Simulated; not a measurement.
# Tl3Pd3Gd3, PBE: a self-consistent calculation at fixed positions

Program: an electronic-structure code (development build), plane waves with its own PAW datasets. The cell is strained, with displaced atoms. It was generated, and needn't be a real material.

## Input

Lengths are in Å, energies in eV and positions fractional. Keys for the starting density, mixing and convergence are left out.

```yaml
crystal:
  lattice:
    - [4.018655, 6.760052, -0.068646]
    - [-4.013413, 6.757026, -0.089254]
    - [0.010102, -0.04469, 3.909047]
  atoms:
    - { symbol: Tl, position: [0.234418, 0.754047, 0.023138] }
    - { symbol: Tl, position: [0.751164, 0.007638, 0.005167] }
    - { symbol: Tl, position: [0.985491, 0.253372, 0.990442] }
    - { symbol: Pd, position: [0.987127, 0.000652, 0.50044] }
    - { symbol: Pd, position: [0.323727, 0.330173, 0.004981] }
    - { symbol: Pd, position: [0.676216, 0.657598, 0.990954] }
    - { symbol: Gd, position: [0.588999, 0.394472, 0.483244] }
    - { symbol: Gd, position: [0.404749, 0.022368, 0.490759] }
    - { symbol: Gd, position: [0.006507, 0.580228, 0.50135] }
kpoints:
  mp_grid: { grid: [3, 3, 5], shift: [0.0, 0.5, 0.0] }
magnetization:
  spin_polarized: false
scf:
  occupations: { method: fermi_dirac }
  lower_state_search: "off"
hamiltonian:
  pseudopotentials: { kind: paw }
  xc: pbe
basis:
  ecutwfc: 420
```

## Result

- Free energy: -83231.9570 eV per cell, -9247.9952 eV per atom (its zero depends on the PAW datasets)
- Energy extrapolated to zero smearing: -83230.6338 eV per cell
- Valence electrons: 147
- k-points at the start of the run: 23
- Spin: not polarised

Electrons near each atom are the smooth valence density's integral over a sphere (radii in Å: Tl 1.40, Pd 1.40, Gd 1.40). The spheres may overlap, only waves up to 11 Å⁻¹ are summed, and the values aren't ionic charges.

| Atom | Electrons |
|---|---|
| Tl 1 | 11.38 |
| Tl 2 | 11.45 |
| Tl 3 | 11.43 |
| Pd 4 | 17.44 |
| Pd 5 | 17.32 |
| Pd 6 | 17.21 |
| Gd 7 | 15.82 |
| Gd 8 | 15.82 |
| Gd 9 | 15.83 |

Long-wave Fourier components of the smooth valence density, as its integral over the cell times exp(-iG·r), in electrons:

| h k l | d, Å | Re | Im |
|---|---|---|---|
| 1 0 0 | 6.907 | 3.47 | 1.26 |
| 0 1 0 | 6.902 | 0.16 | -5.60 |
| 1 1 0 | 6.757 | -0.52 | 4.25 |
| 1 -1 0 | 4.016 | 15.0 | -9.75 |
| 2 1 0 | 3.930 | 19.6 | 10.2 |
| 1 2 0 | 3.928 | 18.3 | -3.57 |
| 0 0 1 | 3.908 | 2.01 | -2.61 |
| 2 0 0 | 3.454 | 10.4 | 1.48 |
| 0 2 0 | 3.451 | 13.2 | -2.87 |
| 0 1 -1 | 3.425 | -10.1 | 2.48 |
| 1 1 -1 | 3.417 | -10.5 | -1.13 |
| 1 0 -1 | 3.412 | -6.21 | -1.28 |
| 1 0 1 | 3.391 | -9.52 | 2.58 |
| 2 2 0 | 3.379 | 17.7 | 3.31 |

This state isn't known to be the ground state.
